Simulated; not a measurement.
# Cl6K2Cd, PBE: a self-consistent calculation at fixed positions

Program: an electronic-structure code (development build), plane waves with its own PAW datasets. The cell is a known structure type with other elements put in, then strained and with its atoms displaced. It was generated, and needn't be a real material.

## Input

Lengths are in Å, energies in eV and positions fractional. Keys for the starting density, mixing and convergence are left out.

```yaml
crystal:
  lattice:
    - [0.02305, 4.926221, 4.919932]
    - [4.891501, 0.053452, 4.88953]
    - [4.900449, 4.904768, 0.044504]
  atoms:
    - { symbol: Cl, position: [0.722586, 0.218794, 0.248665] }
    - { symbol: Cl, position: [0.207403, 0.776149, 0.263396] }
    - { symbol: Cl, position: [0.233093, 0.775797, 0.765477] }
    - { symbol: Cl, position: [0.748384, 0.257918, 0.793924] }
    - { symbol: Cl, position: [0.207087, 0.266182, 0.786484] }
    - { symbol: Cl, position: [0.778063, 0.770651, 0.237893] }
    - { symbol: K, position: [0.291079, 0.202405, 0.262236] }
    - { symbol: K, position: [0.758608, 0.774235, 0.719229] }
    - { symbol: Cd, position: [0.012851, 0.989502, 0.007246] }
kpoints:
  mp_grid: { grid: [3, 3, 3], shift: [0.5, 0.5, 0.5] }
magnetization:
  spin_polarized: false
scf:
  occupations: { method: fermi_dirac }
  lower_state_search: "off"
hamiltonian:
  pseudopotentials: { kind: paw }
  xc: pbe
basis:
  ecutwfc: 420
```

## Result

- Free energy: -17814.1655 eV per cell, -1979.3517 eV per atom (its zero depends on the PAW datasets)
- Energy extrapolated to zero smearing: -17814.0641 eV per cell
- Valence electrons: 80
- k-points at the start of the run: 14
- Spin: not polarised

Electrons near each atom are the smooth valence density's integral over a sphere (radii in Å: Cl 1.28, K 1.40, Cd 1.40). The spheres may overlap, only waves up to 11 Å⁻¹ are summed, and the values aren't ionic charges.

| Atom | Electrons |
|---|---|
| Cl 1 | 6.23 |
| Cl 2 | 6.30 |
| Cl 3 | 6.28 |
| Cl 4 | 6.21 |
| Cl 5 | 6.22 |
| Cl 6 | 6.29 |
| K 7 | 7.81 |
| K 8 | 7.80 |
| Cd 9 | 19.56 |

Long-wave Fourier components of the smooth valence density, as its integral over the cell times exp(-iG·r), in electrons:

| h k l | d, Å | Re | Im |
|---|---|---|---|
| 1 1 1 | 5.688 | 23.5 | -1.15 |
| 1 0 0 | 5.652 | 19.6 | -0.89 |
| 0 0 1 | 5.619 | 18.9 | -1.27 |
| 0 1 0 | 5.605 | 23.5 | 1.30 |
| 1 0 1 | 4.888 | 14.3 | 0.33 |
| 0 1 1 | 4.884 | 13.6 | -6.31 |
| 1 1 0 | 4.882 | 13.9 | 3.61 |
| 2 1 1 | 3.481 | 17.2 | -1.25 |
| 1 1 2 | 3.466 | 18.1 | -0.88 |
| 1 2 1 | 3.458 | 18.0 | -0.24 |
| 1 0 -1 | 3.448 | 17.4 | -2.85 |
| 1 -1 0 | 3.444 | 16.5 | -6.31 |
| 0 1 -1 | 3.428 | 16.6 | 1.99 |
| 2 1 2 | 2.966 | 11.3 | -1.31 |

This state isn't known to be the ground state.
